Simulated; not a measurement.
# Ir2Br6Cs2, a composed functional +U: a self-consistent calculation at fixed positions

Program: an electronic-structure code (development build), plane waves with its own PAW datasets. The cell is a known structure type with other elements put in, at an estimated volume. It was generated, and needn't be a real material.

## Input

Lengths are in Å, energies in eV and positions fractional. Keys for the starting density, mixing and convergence are left out.

```yaml
crystal:
  lattice:
    - [3.817546, 6.612182, 0.0]
    - [-3.817546, 6.612182, 0.0]
    - [0.0, 0.0, 6.533626]
  atoms:
    - { symbol: Ir, position: [0.0, 0.0, 0.0] }
    - { symbol: Ir, position: [0.0, 0.0, 0.5] }
    - { symbol: Br, position: [0.153, 0.153, 0.25] }
    - { symbol: Br, position: [0.847, 0.306, 0.75] }
    - { symbol: Br, position: [0.694, 0.153, 0.25] }
    - { symbol: Br, position: [0.847, 0.847, 0.75] }
    - { symbol: Br, position: [0.153, 0.694, 0.25] }
    - { symbol: Br, position: [0.306, 0.847, 0.75] }
    - { symbol: Cs, position: [0.3333, 0.3334, 0.75] }
    - { symbol: Cs, position: [0.6666, 0.6667, 0.25] }
kpoints:
  mp_grid: { grid: [3, 3, 3], shift: [0.0, 0.0, 0.5] }
magnetization:
  spin_polarized: false
scf:
  occupations: { method: fermi_dirac }
  lower_state_search: "off"
hamiltonian:
  pseudopotentials: { kind: paw }
  xc:
    exchange: { pbe: { weight: 1.0, kappa: 1.298, mu: 0.1064 } }
    correlation: lda
  hubbard:
    projectors: all-electron-ortho-atomic
    sites: [{ species: Ir, l: d, u_eff: 1.94 }]
basis:
  ecutwfc: 420
```

## Result

- Free energy: -51510.7400 eV per cell, -5151.0740 eV per atom (its zero depends on the PAW datasets)
- Energy extrapolated to zero smearing: -51510.5949 eV per cell
- Valence electrons: 94
- k-points at the start of the run: 8
- Spin: not polarised

Electrons near each atom are the smooth valence density's integral over a sphere (radii in Å: Ir 1.40, Br 1.40, Cs 1.40). The spheres may overlap, only waves up to 11 Å⁻¹ are summed, and the values aren't ionic charges.

| Atom | Electrons |
|---|---|
| Ir 1 | 15.85 |
| Ir 2 | 15.85 |
| Br 3 | 6.14 |
| Br 4 | 6.14 |
| Br 5 | 6.14 |
| Br 6 | 6.14 |
| Br 7 | 6.14 |
| Br 8 | 6.14 |
| Cs 9 | 6.69 |
| Cs 10 | 6.69 |

Eigenvalues of the Hubbard occupation matrices (for one spin):

- Ir 1 5d: 0.54 0.54 0.98 0.98 0.98
- Ir 2 5d: 0.54 0.54 0.98 0.98 0.98

Long-wave Fourier components of the smooth valence density, as its integral over the cell times exp(-iG·r), in electrons:

| h k l | d, Å | Re | Im |
|---|---|---|---|
| 0 1 0 | 6.612 | 32.7 | 0.00 |
| 1 0 0 | 6.612 | 32.7 | 0.00 |
| 1 1 0 | 6.612 | 32.7 | 0.00 |
| 0 1 1 | 4.647 | 2.58 | 0.00 |
| 0 1 -1 | 4.647 | -2.58 | 0.00 |
| 1 0 1 | 4.647 | 2.58 | 0.00 |
| 1 0 -1 | 4.647 | -2.58 | 0.00 |
| 1 1 1 | 4.647 | -2.58 | 0.00 |
| 1 1 -1 | 4.647 | 2.58 | 0.00 |
| 1 -1 0 | 3.817 | 25.1 | 0.01 |
| 1 2 0 | 3.817 | 25.1 | 0.00 |
| 2 1 0 | 3.817 | 25.1 | 0.00 |
| 0 2 0 | 3.306 | 8.34 | 0.00 |
| 2 0 0 | 3.306 | 8.34 | 0.00 |

This state isn't known to be the ground state.
